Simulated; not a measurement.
# WC, PBE: a self-consistent calculation at fixed positions

Program: an electronic-structure code (development build), plane waves with its own PAW datasets. The cell is a known structure type with other elements put in, then strained and with its atoms displaced. It was generated, and needn't be a real material.

## Input

Lengths are in Å, energies in eV and positions fractional. Keys for the starting density, mixing and convergence are left out.

```yaml
crystal:
  lattice:
    - [0.043087, 2.189873, 2.188654]
    - [2.170283, 0.045533, 2.186208]
    - [2.206568, 2.223712, 0.009248]
  atoms:
    - { symbol: W, position: [0.998187, 0.00531, 0.996116] }
    - { symbol: C, position: [0.531673, 0.486824, 0.512456] }
kpoints:
  mp_grid: { grid: [7, 7, 7], shift: [0.0, 0.5, 0.0] }
magnetization:
  spin_polarized: false
scf:
  occupations: { method: fermi_dirac }
  lower_state_search: "off"
hamiltonian:
  pseudopotentials: { kind: paw }
  xc: pbe
basis:
  ecutwfc: 420
```

## Result

- Free energy: -10635.1163 eV per cell, -5317.5582 eV per atom (its zero depends on the PAW datasets)
- Energy extrapolated to zero smearing: -10635.0990 eV per cell
- Valence electrons: 18
- k-points at the start of the run: 172
- Spin: not polarised

Electrons near each atom are the smooth valence density's integral over a sphere (radii in Å: W 1.40, C 1.06). The spheres may overlap, only waves up to 11 Å⁻¹ are summed, and the values aren't ionic charges.

| Atom | Electrons |
|---|---|
| W 1 | 12.92 |
| C 2 | 4.19 |

Long-wave Fourier components of the smooth valence density, as its integral over the cell times exp(-iG·r), in electrons:

| h k l | d, Å | Re | Im |
|---|---|---|---|
| 1 1 1 | 2.552 | 4.01 | 0.42 |
| 0 0 1 | 2.538 | 3.95 | 0.31 |
| 1 0 0 | 2.486 | 3.86 | 0.47 |
| 0 1 0 | 2.482 | 3.82 | -0.36 |
| 1 0 1 | 2.183 | 6.04 | -0.25 |
| 1 1 0 | 2.183 | 6.10 | -0.28 |
| 0 1 1 | 2.166 | 6.02 | -0.03 |
| 1 1 2 | 1.566 | 2.63 | -0.12 |
| 2 1 1 | 1.548 | 2.50 | -0.21 |
| 1 2 1 | 1.540 | 2.50 | -0.13 |
| 0 1 -1 | 1.540 | 2.49 | -0.01 |
| 1 0 -1 | 1.535 | 2.48 | -0.10 |
| 1 -1 0 | 1.510 | 2.30 | -0.07 |
| 2 1 2 | 1.331 | 0.94 | 0.13 |

This state isn't known to be the ground state.
